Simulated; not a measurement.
# S8Sc4B2, r2SCAN: a self-consistent calculation at fixed positions

Program: an electronic-structure code (development build), plane waves with its own PAW datasets. The cell is a known structure type with other elements put in, at an estimated volume. It was generated, and needn't be a real material.

## Input

Lengths are in Å, energies in eV and positions fractional. Keys for the starting density, mixing and convergence are left out.

```yaml
crystal:
  lattice:
    - [0.0, 5.14412, 5.14412]
    - [5.14412, 0.0, 5.14412]
    - [5.14412, 5.14412, 0.0]
  atoms:
    - { symbol: S, position: [0.25737, 0.25737, 0.25737] }
    - { symbol: S, position: [0.27211, 0.74263, 0.74263] }
    - { symbol: S, position: [0.25737, 0.25737, 0.72789] }
    - { symbol: S, position: [0.74263, 0.27211, 0.74263] }
    - { symbol: S, position: [0.72789, 0.25737, 0.25737] }
    - { symbol: S, position: [0.74263, 0.74263, 0.74263] }
    - { symbol: S, position: [0.25737, 0.72789, 0.25737] }
    - { symbol: S, position: [0.74263, 0.74263, 0.27211] }
    - { symbol: Sc, position: [0.5, 0.5, 0.5] }
    - { symbol: Sc, position: [0.0, 0.5, 0.5] }
    - { symbol: Sc, position: [0.5, 0.5, 0.0] }
    - { symbol: Sc, position: [0.5, 0.0, 0.5] }
    - { symbol: B, position: [0.125, 0.125, 0.125] }
    - { symbol: B, position: [0.875, 0.875, 0.875] }
kpoints:
  mp_grid: { grid: [3, 3, 3], shift: [0.0, 0.0, 0.0] }
magnetization:
  spin_polarized: false
scf:
  occupations: { method: fermi_dirac, width: 0.0803 }
  lower_state_search: "off"
hamiltonian:
  pseudopotentials: { kind: paw }
  xc: r2scan
basis:
  ecutwfc: 500
```

## Result

- Free energy: -16138.4904 eV per cell, -1152.7493 eV per atom (its zero depends on the PAW datasets)
- Energy extrapolated to zero smearing: -16138.4554 eV per cell
- Valence electrons: 98
- k-points at the start of the run: 4
- Spin: not polarised

Electrons near each atom are the smooth valence density's integral over a sphere (radii in Å: S 1.32, Sc 1.40, B 1.15). The spheres may overlap, only waves up to 11 Å⁻¹ are summed, and the values aren't ionic charges.

| Atom | Electrons |
|---|---|
| S 1 | 5.44 |
| S 2 | 5.44 |
| S 3 | 5.44 |
| S 4 | 5.44 |
| S 5 | 5.44 |
| S 6 | 5.44 |
| S 7 | 5.44 |
| S 8 | 5.44 |
| Sc 9 | 9.76 |
| Sc 10 | 9.76 |
| Sc 11 | 9.76 |
| Sc 12 | 9.76 |
| B 13 | 2.07 |
| B 14 | 2.07 |

Long-wave Fourier components of the smooth valence density, as its integral over the cell times exp(-iG·r), in electrons:

| h k l | d, Å | Re | Im |
|---|---|---|---|
| 0 0 1 | 5.940 | -17.8 | 0.00 |
| 0 1 0 | 5.940 | -17.8 | 0.00 |
| 1 0 0 | 5.940 | -17.8 | 0.00 |
| 1 1 1 | 5.940 | 17.8 | 0.00 |
| 0 1 -1 | 3.637 | 3.19 | 0.00 |
| 1 0 -1 | 3.637 | 3.19 | 0.00 |
| 1 1 2 | 3.637 | -3.19 | 0.00 |
| 1 2 1 | 3.637 | -3.19 | 0.00 |
| 1 -1 0 | 3.637 | 3.19 | 0.00 |
| 2 1 1 | 3.637 | -3.19 | 0.00 |
| 0 1 2 | 3.102 | -14.0 | 0.00 |
| 0 2 1 | 3.102 | -14.0 | 0.00 |
| 1 0 2 | 3.102 | -14.0 | 0.00 |
| 1 1 -1 | 3.102 | 14.0 | 0.00 |

This state isn't known to be the ground state.
